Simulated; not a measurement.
# Lu2Si2Au2, r2SCAN with spin-orbit coupling: a self-consistent calculation at fixed positions

Program: an electronic-structure code (development build), plane waves with its own PAW datasets. The cell is strained, with displaced atoms. It was generated, and needn't be a real material.

## Input

Lengths are in Å, energies in eV and positions fractional. Keys for the starting density, mixing and convergence are left out.

```yaml
crystal:
  lattice:
    - [2.24066, 3.577458, -0.105738]
    - [-2.331202, 3.629732, -0.029212]
    - [-0.128249, -0.130574, 6.87609]
  atoms:
    - { symbol: Lu, position: [0.000393, 0.030013, 0.019345] }
    - { symbol: Lu, position: [0.956282, 0.044992, 0.521759] }
    - { symbol: Si, position: [0.318347, 0.363775, 0.317981] }
    - { symbol: Si, position: [0.377119, 0.325139, 0.737537] }
    - { symbol: Au, position: [0.662099, 0.669776, 0.235384] }
    - { symbol: Au, position: [0.706237, 0.643341, 0.785683] }
kpoints:
  mp_grid: { grid: [5, 5, 3], shift: [0.5, 0.0, 0.0] }
magnetization:
  noncollinear: true
  spin_orbit: true
scf:
  occupations: { method: fermi_dirac }
hamiltonian:
  pseudopotentials: { kind: paw_fr }
  xc: r2scan
basis:
  ecutwfc: 500
```

## Result

- Free energy: -56996.9573 eV per cell, -9499.4929 eV per atom (its zero depends on the PAW datasets)
- Energy extrapolated to zero smearing: -56996.9407 eV per cell
- Valence electrons: 96
- k-points at the start of the run: 38
- Spin: spinor wavefunctions, with every site's spin moment under 0.01 μB

Electrons near each atom are the smooth valence density's integral over a sphere (radii in Å: Lu 1.40, Si 1.40, Au 1.40). The spheres may overlap, only waves up to 11 Å⁻¹ are summed, and the values aren't ionic charges.

| Atom | Electrons |
|---|---|
| Lu 1 | 22.89 |
| Lu 2 | 22.97 |
| Si 3 | 3.50 |
| Si 4 | 3.57 |
| Au 5 | 18.11 |
| Au 6 | 18.15 |

Long-wave Fourier components of the smooth valence density, as the integral over the cell of the density times exp(-iG·r), in electrons:

| h k l | d, Å | Re | Im |
|---|---|---|---|
| 0 0 1 | 6.869 | 3.87 | 0.25 |
| 0 1 0 | 3.902 | 20.3 | 11.2 |
| 1 0 0 | 3.815 | 24.8 | 27.7 |
| 1 1 0 | 3.601 | 21.7 | -23.3 |
| 0 0 2 | 3.435 | 8.73 | -5.30 |
| 1 0 -1 | 3.409 | 1.76 | -3.58 |
| 0 1 1 | 3.408 | 0.51 | 4.44 |
| 0 1 -1 | 3.378 | -3.48 | 6.77 |
| 1 0 1 | 3.266 | -2.34 | 2.37 |
| 1 1 -1 | 3.241 | -0.67 | -6.52 |
| 1 1 1 | 3.140 | -3.65 | -7.50 |
| 1 0 -2 | 2.619 | 39.3 | -4.24 |
| 0 1 2 | 2.591 | 36.9 | -31.8 |
| 0 1 -2 | 2.565 | 43.3 | -12.0 |

This state isn't known to be the ground state.
